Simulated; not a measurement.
# Cr4Sr2As4, a composed functional: a self-consistent calculation at fixed positions

Program: an electronic-structure code (development build), plane waves with its own PAW datasets. The cell is a known structure type with other elements put in, at an estimated volume. It was generated, and needn't be a real material.

## Input

Lengths are in Å, energies in eV and positions fractional. Keys for the starting density, mixing and convergence are left out.

```yaml
crystal:
  lattice:
    - [1.922713, 3.330234, 0.0]
    - [-1.922713, 3.330234, 0.0]
    - [0.0, 0.0, 16.493925]
  atoms:
    - { symbol: Cr, position: [0.33333, 0.33334, 0.1736] }
    - { symbol: Cr, position: [0.66667, 0.66666, 0.6736] }
    - { symbol: Cr, position: [0.33333, 0.33334, 0.3264] }
    - { symbol: Cr, position: [0.66667, 0.66666, 0.8264] }
    - { symbol: Sr, position: [0.0, 0.0, 0.0] }
    - { symbol: Sr, position: [0.0, 0.0, 0.5] }
    - { symbol: As, position: [0.33333, 0.33334, 0.60916] }
    - { symbol: As, position: [0.66667, 0.66666, 0.10916] }
    - { symbol: As, position: [0.33333, 0.33334, 0.89084] }
    - { symbol: As, position: [0.66667, 0.66666, 0.39084] }
kpoints:
  mp_grid: { grid: [3, 3, 1], shift: [0, 0, 0] }
magnetization:
  spin_polarized: false
scf:
  occupations: { method: fermi_dirac }
hamiltonian:
  pseudopotentials: { kind: paw }
  xc:
    exchange: hjs_pbesol
    correlation: pbesol
    exx: { coeff: 0.221, omega: 0.226 }
basis:
  ecutwfc: 420
```

## Result

The hybrid ran on the mesh above. Its free energy and density were then corrected to a 5×5×2 mesh, by adding the change that a PBEsol run showed between the two meshes.

- Free energy: -39727.9346 eV per cell, -3972.7935 eV per atom (its zero depends on the PAW datasets)
- Valence electrons: 136
- k-points at the start of the run: 3
- Spin: not polarised

Electrons near each atom are the smooth valence density's integral over a sphere (radii in Å: Cr 1.40, Sr 1.40, As 1.40). The spheres may overlap, only waves up to 11 Å⁻¹ are summed, and the values aren't ionic charges.

| Atom | Electrons |
|---|---|
| Cr 1 | 13.20 |
| Cr 2 | 13.20 |
| Cr 3 | 13.20 |
| Cr 4 | 13.20 |
| Sr 5 | 8.28 |
| Sr 6 | 8.28 |
| As 7 | 14.36 |
| As 8 | 14.36 |
| As 9 | 14.36 |
| As 10 | 14.36 |

Long-wave Fourier components of the smooth valence density, as the integral over the cell of the density times exp(-iG·r), in electrons:

| h k l | d, Å | Re | Im |
|---|---|---|---|
| 0 0 2 | 8.247 | -1.43 | 0.00 |
| 0 0 4 | 4.123 | -46.4 | 0.00 |
| 0 1 0 | 3.330 | -31.0 | 0.00 |
| 1 0 0 | 3.330 | -31.0 | 0.00 |
| 1 1 0 | 3.330 | -31.0 | 0.00 |
| 0 1 1 | 3.264 | -6.85 | 0.00 |
| 0 1 -1 | 3.264 | 6.85 | 0.00 |
| 1 0 1 | 3.264 | -6.85 | 0.00 |
| 1 0 -1 | 3.264 | 6.85 | 0.00 |
| 1 1 1 | 3.264 | 6.85 | 0.00 |
| 1 1 -1 | 3.264 | -6.85 | 0.00 |
| 0 1 2 | 3.088 | 16.4 | 0.00 |
| 0 1 -2 | 3.088 | 16.4 | 0.00 |
| 1 0 2 | 3.088 | 16.4 | 0.00 |

This state isn't known to be the ground state. Spin polarisation was switched off, and a magnetic state may lie much lower.
